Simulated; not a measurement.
# AuCd2P2O8, PBE: a self-consistent calculation at fixed positions

Program: an electronic-structure code (development build), plane waves with its own PAW datasets. The cell is a slab in vacuum. It was generated, and needn't be a real material.

## Input

Lengths are in Å, energies in eV and positions fractional. Keys for the starting density, mixing and convergence are left out.

```yaml
crystal:
  lattice:
    - [9.60344, 0.0, 0.0]
    - [1.147718, -4.737575, 0.0]
    - [0.0, 0.0, 14.552933]
  atoms:
    - { symbol: Au, position: [0.709437, 0.864619, 0.147885] }
    - { symbol: Cd, position: [0.022201, 0.144003, 0.171015] }
    - { symbol: Cd, position: [0.411823, 0.58608, 0.136079] }
    - { symbol: P, position: [0.72459, 0.336851, 0.025672] }
    - { symbol: P, position: [0.129428, 0.593956, 0.044758] }
    - { symbol: O, position: [0.082479, 0.671542, 0.132337] }
    - { symbol: O, position: [0.372243, 0.078028, 0.170872] }
    - { symbol: O, position: [0.109615, 0.291146, 0.031416] }
    - { symbol: O, position: [0.761848, 0.654279, 0.049294] }
    - { symbol: O, position: [0.811184, 0.176398, 0.10343] }
    - { symbol: O, position: [0.646029, 0.622137, 0.202196] }
    - { symbol: O, position: [0.585901, 0.341554, 0.031688] }
    - { symbol: O, position: [0.285653, 0.612662, 0.036336] }
kpoints:
  mp_grid: { grid: [2, 4, 1], shift: [0.5, 0.5, 0.0] }
magnetization:
  spin_polarized: false
scf:
  occupations: { method: fermi_dirac }
  lower_state_search: "off"
hamiltonian:
  pseudopotentials: { kind: paw }
  xc: pbe
basis:
  ecutwfc: 420
```

## Result

- Free energy: -35692.7147 eV per cell, -2745.5934 eV per atom (its zero depends on the PAW datasets)
- Energy extrapolated to zero smearing: -35692.6055 eV per cell
- Valence electrons: 117
- k-points at the start of the run: 4
- Spin: not polarised

Electrons near each atom are the smooth valence density's integral over a sphere (radii in Å: Au 1.40, Cd 1.40, P 1.39, O 0.95). The spheres may overlap, only waves up to 11 Å⁻¹ are summed, and the values aren't ionic charges.

| Atom | Electrons |
|---|---|
| Au 1 | 19.04 |
| Cd 2 | 18.46 |
| Cd 3 | 18.81 |
| P 4 | 9.00 |
| P 5 | 9.20 |
| O 6 | 6.03 |
| O 7 | 5.29 |
| O 8 | 5.77 |
| O 9 | 5.89 |
| O 10 | 5.93 |
| O 11 | 5.82 |
| O 12 | 6.07 |
| O 13 | 5.92 |

Long-wave Fourier components of the smooth valence density, as its integral over the cell times exp(-iG·r), in electrons:

| h k l | d, Å | Re | Im |
|---|---|---|---|
| 0 0 1 | 14.553 | 78.9 | -73.1 |
| 1 0 0 | 9.334 | -1.54 | 8.06 |
| 1 0 1 | 7.856 | 4.50 | 5.41 |
| 1 0 -1 | 7.856 | -7.21 | 3.58 |
| 0 0 2 | 7.277 | 3.46 | -83.0 |
| 1 0 2 | 5.739 | 4.71 | 0.25 |
| 1 0 -2 | 5.739 | -6.32 | -3.36 |
| 0 0 3 | 4.851 | -39.8 | -35.1 |
| 0 1 0 | 4.738 | -8.73 | 5.22 |
| 1 1 0 | 4.694 | 13.3 | -7.03 |
| 2 0 0 | 4.667 | -2.34 | -8.46 |
| 0 1 1 | 4.505 | -5.66 | -0.22 |
| 0 1 -1 | 4.505 | -18.2 | 5.06 |
| 1 1 1 | 4.467 | 1.89 | -6.53 |

This state isn't known to be the ground state.
